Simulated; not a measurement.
# GeZnSc, a composed functional: a self-consistent calculation at fixed positions

Program: an electronic-structure code (development build), plane waves with its own PAW datasets. The cell is a known structure type with other elements put in, then strained and with its atoms displaced. It was generated, and needn't be a real material.

## Input

Lengths are in Å, energies in eV and positions fractional. Keys for the starting density, mixing and convergence are left out.

```yaml
crystal:
  lattice:
    - [-0.081024, 2.998903, 3.025732]
    - [2.943646, 0.002404, 2.942305]
    - [2.846735, 2.818564, 0.099315]
  atoms:
    - { symbol: Ge, position: [0.996606, 0.99731, 0.016529] }
    - { symbol: Zn, position: [0.739937, 0.762826, 0.741289] }
    - { symbol: Sc, position: [0.505239, 0.495504, 0.49634] }
kpoints:
  mp_grid: { grid: [5, 5, 6], shift: [0.5, 0.0, 0.0] }
magnetization:
  spin_polarized: false
scf:
  occupations: { method: fermi_dirac, width: 0.0242 }
  lower_state_search: "off"
hamiltonian:
  pseudopotentials: { kind: paw }
  xc: { exchange: r2scan, correlation: pbesol }
basis:
  ecutwfc: 500
```

## Result

- Free energy: -9783.6093 eV per cell, -3261.2031 eV per atom (its zero depends on the PAW datasets)
- Energy extrapolated to zero smearing: -9783.6075 eV per cell
- Valence electrons: 37
- k-points at the start of the run: 76
- Spin: not polarised

Electrons near each atom are the smooth valence density's integral over a sphere (radii in Å: Ge 1.40, Zn 1.40, Sc 1.40). The spheres may overlap, only waves up to 11 Å⁻¹ are summed, and the values aren't ionic charges.

| Atom | Electrons |
|---|---|
| Ge 1 | 13.28 |
| Zn 2 | 11.96 |
| Sc 3 | 9.77 |

Long-wave Fourier components of the smooth valence density, as its integral over the cell times exp(-iG·r), in electrons:

| h k l | d, Å | Re | Im |
|---|---|---|---|
| 1 0 0 | 3.510 | 2.83 | 9.62 |
| 1 1 1 | 3.383 | 3.75 | -9.81 |
| 0 1 0 | 3.379 | 4.17 | 8.94 |
| 0 0 1 | 3.232 | 2.92 | 7.55 |
| 0 1 1 | 2.932 | 7.37 | -0.28 |
| 1 1 0 | 2.930 | 7.40 | 0.47 |
| 1 0 1 | 2.899 | 7.36 | -1.83 |
| 2 1 1 | 2.129 | 18.7 | 0.28 |
| 1 -1 0 | 2.127 | 18.7 | 0.73 |
| 1 2 1 | 2.081 | 18.3 | -0.45 |
| 1 0 -1 | 2.064 | 18.2 | 0.76 |
| 1 1 2 | 2.001 | 17.5 | -0.49 |
| 0 1 -1 | 1.999 | 17.5 | 0.05 |
| 2 0 1 | 1.812 | 4.13 | -5.93 |

This state isn't known to be the ground state.
